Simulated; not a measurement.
# H4Dy2Rb2, PBE: a self-consistent calculation at fixed positions

Program: an electronic-structure code (development build), plane waves with its own PAW datasets. The cell is a known structure type with other elements put in, at an estimated volume. It was generated, and needn't be a real material.

## Input

Lengths are in Å, energies in eV and positions fractional. Keys for the starting density, mixing and convergence are left out.

```yaml
crystal:
  lattice:
    - [1.69867368, 2.94218138, 0.0]
    - [-3.39734737, 5.88436275, 0.0]
    - [0.0, -1.96145458, 6.38648859]
  atoms:
    - { symbol: H, position: [0.223, 0.1115, 0.669], spin: 0.0 }
    - { symbol: H, position: [0.223, 0.6115, 0.669], spin: 0.0 }
    - { symbol: H, position: [0.777, 0.3885, 0.331], spin: 0.0 }
    - { symbol: H, position: [0.777, 0.8885, 0.331], spin: 0.0 }
    - { symbol: Dy, position: [0.5, 0.25, 0.5], spin: 5.0 }
    - { symbol: Dy, position: [0.5, 0.75, 0.5], spin: 5.0 }
    - { symbol: Rb, position: [0.0, 0.0, 0.0], spin: 0.0 }
    - { symbol: Rb, position: [0.0, 0.5, 0.0], spin: 0.0 }
kpoints:
  mp_grid: { grid: [6, 3, 3], shift: [0.0, 0.0, 0.5] }
magnetization:
  spin_polarized: true
scf:
  occupations: { method: fermi_dirac, width: 0.0142 }
hamiltonian:
  pseudopotentials: { kind: paw }
  xc: pbe
basis:
  ecutwfc: 420
```

## Result

- Free energy: -27808.9231 eV per cell, -3476.1154 eV per atom (its zero depends on the PAW datasets)
- Energy extrapolated to zero smearing: -27808.9164 eV per cell
- Valence electrons: 62
- k-points at the start of the run: 28
- Spin: collinear
- Total spin moment of the cell: about 10.3 μB

Electrons near each atom are the smooth valence density's integral over a sphere (radii in Å: H 0.66, Dy 1.40, Rb 1.40). The spheres may overlap, only waves up to 11 Å⁻¹ are summed, and the values aren't ionic charges. The spin moments are the program's own, from other spheres that don't overlap.

| Atom | Electrons | Spin moment, μB |
|---|---|---|
| H 1 | 0.68 | 0.01 |
| H 2 | 0.68 | 0.01 |
| H 3 | 0.68 | 0.01 |
| H 4 | 0.68 | 0.01 |
| Dy 5 | 17.98 | 4.59 |
| Dy 6 | 17.98 | 4.59 |
| Rb 7 | 7.56 | 0.05 |
| Rb 8 | 7.56 | 0.05 |

Long-wave Fourier components of the smooth valence density, as its integral over the cell times exp(-iG·r), in electrons:

| h k l | d, Å | Re | Im |
|---|---|---|---|
| 0 0 1 | 6.386 | -22.8 | 0.00 |
| 0 0 2 | 3.193 | 33.6 | 0.00 |
| 0 2 0 | 2.908 | -16.0 | 0.00 |
| 1 2 -1 | 2.908 | -16.1 | 0.00 |
| 1 0 0 | 2.908 | -16.0 | 0.00 |
| 0 2 -1 | 2.812 | 28.8 | 0.00 |
| 1 2 0 | 2.812 | 28.8 | 0.00 |
| 1 0 -1 | 2.812 | 28.8 | 0.00 |
| 0 2 1 | 2.507 | 30.2 | 0.00 |
| 1 2 -2 | 2.507 | 30.2 | 0.00 |
| 1 0 1 | 2.507 | 30.2 | 0.00 |
| 0 2 -2 | 2.334 | -13.3 | 0.00 |
| 1 2 1 | 2.334 | -13.3 | 0.00 |
| 1 0 -2 | 2.334 | -13.3 | 0.00 |

This state isn't known to be the ground state. An open f shell has many self-consistent states, and a run often ends in a higher one.
